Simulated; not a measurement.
# Cs3GaF6, r2SCAN: a self-consistent calculation at fixed positions

Program: an electronic-structure code (development build), plane waves with its own PAW datasets. The cell is strained, with displaced atoms. It was generated, and needn't be a real material.

## Input

Lengths are in Å, energies in eV and positions fractional. Keys for the starting density, mixing and convergence are left out.

```yaml
crystal:
  lattice:
    - [-0.008095, 4.77035, 4.84148]
    - [4.771267, 0.01659, 4.816795]
    - [4.773574, 4.747973, 0.014282]
  atoms:
    - { symbol: Cs, position: [0.780102, 0.753524, 0.743921] }
    - { symbol: Cs, position: [0.218719, 0.234194, 0.308289] }
    - { symbol: Cs, position: [0.003157, 0.989979, 0.02757] }
    - { symbol: Ga, position: [0.477423, 0.484626, 0.55252] }
    - { symbol: F, position: [0.292994, 0.708048, 0.701029] }
    - { symbol: F, position: [0.694762, 0.326982, 0.670019] }
    - { symbol: F, position: [0.674016, 0.273261, 0.329861] }
    - { symbol: F, position: [0.293056, 0.656214, 0.350954] }
    - { symbol: F, position: [0.739989, 0.728811, 0.248779] }
    - { symbol: F, position: [0.249832, 0.262237, 0.774987] }
kpoints:
  mp_grid: { grid: [3, 3, 3], shift: [0.0, 0.0, 0.0] }
magnetization:
  spin_polarized: false
scf:
  occupations: { method: fermi_dirac, width: 0.0663 }
  lower_state_search: "off"
hamiltonian:
  pseudopotentials: { kind: paw }
  xc: r2scan
basis:
  ecutwfc: 500
```

## Result

- Free energy: -25717.6436 eV per cell, -2571.7644 eV per atom (its zero depends on the PAW datasets)
- Energy extrapolated to zero smearing: -25717.6436 eV per cell
- Valence electrons: 82
- k-points at the start of the run: 14
- Spin: not polarised

Electrons near each atom are the smooth valence density's integral over a sphere (radii in Å: Cs 1.40, Ga 1.40, F 0.96). The spheres may overlap, only waves up to 11 Å⁻¹ are summed, and the values aren't ionic charges.

| Atom | Electrons |
|---|---|
| Cs 1 | 6.67 |
| Cs 2 | 6.66 |
| Cs 3 | 6.77 |
| Ga 4 | 13.67 |
| F 5 | 6.78 |
| F 6 | 6.87 |
| F 7 | 6.72 |
| F 8 | 6.75 |
| F 9 | 6.70 |
| F 10 | 6.72 |

Long-wave Fourier components of the smooth valence density, as its integral over the cell times exp(-iG·r), in electrons:

| h k l | d, Å | Re | Im |
|---|---|---|---|
| 1 0 0 | 5.544 | -11.6 | -2.28 |
| 1 1 1 | 5.532 | -15.9 | -0.07 |
| 0 0 1 | 5.510 | -18.1 | 3.64 |
| 0 1 0 | 5.506 | -14.9 | -1.16 |
| 1 1 0 | 4.822 | 17.5 | 4.77 |
| 0 1 1 | 4.777 | 20.2 | -2.01 |
| 1 0 1 | 4.751 | 22.8 | -1.49 |
| 2 1 1 | 3.398 | 11.0 | 0.24 |
| 1 0 -1 | 3.397 | 10.2 | 4.24 |
| 1 2 1 | 3.390 | 10.2 | -1.38 |
| 0 1 -1 | 3.370 | 13.6 | 6.14 |
| 1 -1 0 | 3.370 | 14.5 | -0.43 |
| 1 1 2 | 3.366 | 13.7 | -7.36 |
| 2 1 0 | 2.910 | -12.2 | -4.77 |

This state isn't known to be the ground state.
